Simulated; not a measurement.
# BaF6Cr, r2SCAN: a self-consistent calculation at fixed positions

Program: an electronic-structure code (development build), plane waves with its own PAW datasets. The cell matches entry 1525278 of the Crystallography Open Database, at 1.032 times its volume per atom.

## Input

Lengths are in Å, energies in eV and positions fractional. Keys for the starting density, mixing and convergence are left out.

```yaml
crystal:
  lattice:
    - [3.70311806, 2.13799481, 2.40439898]
    - [-3.70311806, 2.13799481, 2.40439898]
    - [0.0, -4.27598961, 2.40439898]
  atoms:
    - { symbol: Ba, position: [0.5, 0.5, 0.5] }
    - { symbol: F, position: [0.26, 0.897, 0.26] }
    - { symbol: F, position: [0.26, 0.26, 0.897] }
    - { symbol: F, position: [0.897, 0.26, 0.26] }
    - { symbol: F, position: [0.74, 0.103, 0.74] }
    - { symbol: F, position: [0.103, 0.74, 0.74] }
    - { symbol: F, position: [0.74, 0.74, 0.103] }
    - { symbol: Cr, position: [0.0, 0.0, 0.0] }
kpoints:
  mp_grid: { grid: [4, 4, 4], shift: [0.0, 0.0, 0.0] }
magnetization:
  spin_polarized: true
scf:
  occupations: { method: fermi_dirac }
hamiltonian:
  pseudopotentials: { kind: paw }
  xc: r2scan
basis:
  ecutwfc: 500
```

## Result

- Free energy: -14215.2020 eV per cell, -1776.9002 eV per atom (its zero depends on the PAW datasets)
- Energy extrapolated to zero smearing: -14215.1892 eV per cell
- Valence electrons: 66
- k-points at the start of the run: 36 (the crystal's symmetry wasn't imposed)
- Spin: collinear
- Total spin moment of the cell: about 2.0 μB

Electrons near each atom are the smooth valence density's integral over a sphere (radii in Å: Ba 1.40, F 0.96, Cr 1.40). The spheres may overlap, only waves up to 11 Å⁻¹ are summed, and the values aren't ionic charges. The spin moments are the program's own, from other spheres that don't overlap.

| Atom | Electrons | Spin moment, μB |
|---|---|---|
| Ba 1 | 7.28 | 0.00 |
| F 2 | 6.73 | 0.00 |
| F 3 | 6.73 | 0.00 |
| F 4 | 6.74 | 0.02 |
| F 5 | 6.73 | 0.00 |
| F 6 | 6.74 | 0.02 |
| F 7 | 6.73 | 0.00 |
| Cr 8 | 14.89 | 1.65 |

Long-wave Fourier components of the smooth valence density, as its integral over the cell times exp(-iG·r), in electrons:

| h k l | d, Å | Re | Im |
|---|---|---|---|
| 1 0 0 | 4.793 | 13.9 | 0.00 |
| 0 1 0 | 4.793 | 13.8 | 0.00 |
| 0 0 1 | 4.793 | 13.8 | 0.00 |
| 1 -1 0 | 3.703 | 11.2 | 0.00 |
| 1 0 -1 | 3.703 | 11.2 | 0.00 |
| 0 1 -1 | 3.703 | 11.2 | 0.00 |
| 0 1 1 | 3.144 | 14.2 | 0.00 |
| 1 0 1 | 3.144 | 14.3 | 0.00 |
| 1 1 0 | 3.144 | 14.3 | 0.00 |
| 1 -1 1 | 2.930 | 15.2 | 0.00 |
| 1 -1 -1 | 2.930 | 15.1 | 0.00 |
| 1 1 -1 | 2.930 | 15.2 | 0.00 |
| 1 1 1 | 2.404 | -19.1 | 0.00 |
| 2 0 0 | 2.397 | -6.38 | 0.00 |

This state isn't known to be the ground state.
